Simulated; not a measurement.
# TlK, r2SCAN: a self-consistent calculation at fixed positions

Program: an electronic-structure code (development build), plane waves with its own PAW datasets. The cell is a known structure type with other elements put in, at an estimated volume. It was generated, and needn't be a real material.

## Input

Lengths are in Å, energies in eV and positions fractional. Keys for the starting density, mixing and convergence are left out.

```yaml
crystal:
  lattice:
    - [3.998742, 0.0, 0.0]
    - [0.0, 3.998742, 0.0]
    - [0.0, 0.0, 3.998742]
  atoms:
    - { symbol: Tl, position: [0.5, 0.5, 0.5] }
    - { symbol: K, position: [0.0, 0.0, 0.0] }
kpoints:
  mp_grid: { grid: [5, 5, 5], shift: [0.0, 0.0, 0.0] }
magnetization:
  spin_polarized: false
scf:
  occupations: { method: fermi_dirac }
  lower_state_search: "off"
hamiltonian:
  pseudopotentials: { kind: paw }
  xc: r2scan
basis:
  ecutwfc: 500
```

## Result

- Free energy: -13001.0766 eV per cell, -6500.5383 eV per atom (its zero depends on the PAW datasets)
- Energy extrapolated to zero smearing: -13001.0422 eV per cell
- Valence electrons: 22
- k-points at the start of the run: 10
- Spin: not polarised

Electrons near each atom are the smooth valence density's integral over a sphere (radii in Å: Tl 1.40, K 1.40). The spheres may overlap, only waves up to 11 Å⁻¹ are summed, and the values aren't ionic charges.

| Atom | Electrons |
|---|---|
| Tl 1 | 11.28 |
| K 2 | 7.89 |

Long-wave Fourier components of the smooth valence density, as the integral over the cell of the density times exp(-iG·r), in electrons:

| h k l | d, Å | Re | Im |
|---|---|---|---|
| 0 0 1 | 3.999 | -2.72 | 0.00 |
| 0 1 0 | 3.999 | -2.72 | 0.00 |
| 1 0 0 | 3.999 | -2.72 | 0.00 |
| 0 1 1 | 2.828 | 11.2 | 0.00 |
| 0 1 -1 | 2.828 | 11.2 | 0.00 |
| 1 0 1 | 2.828 | 11.2 | 0.00 |
| 1 0 -1 | 2.828 | 11.2 | 0.00 |
| 1 1 0 | 2.828 | 11.2 | 0.00 |
| 1 -1 0 | 2.828 | 11.2 | 0.00 |
| 1 1 1 | 2.309 | -1.07 | 0.00 |
| 1 1 -1 | 2.309 | -1.07 | 0.00 |
| 1 -1 1 | 2.309 | -1.07 | 0.00 |
| 1 -1 -1 | 2.309 | -1.07 | 0.00 |
| 0 0 2 | 1.999 | 6.78 | 0.00 |

This state isn't known to be the ground state.
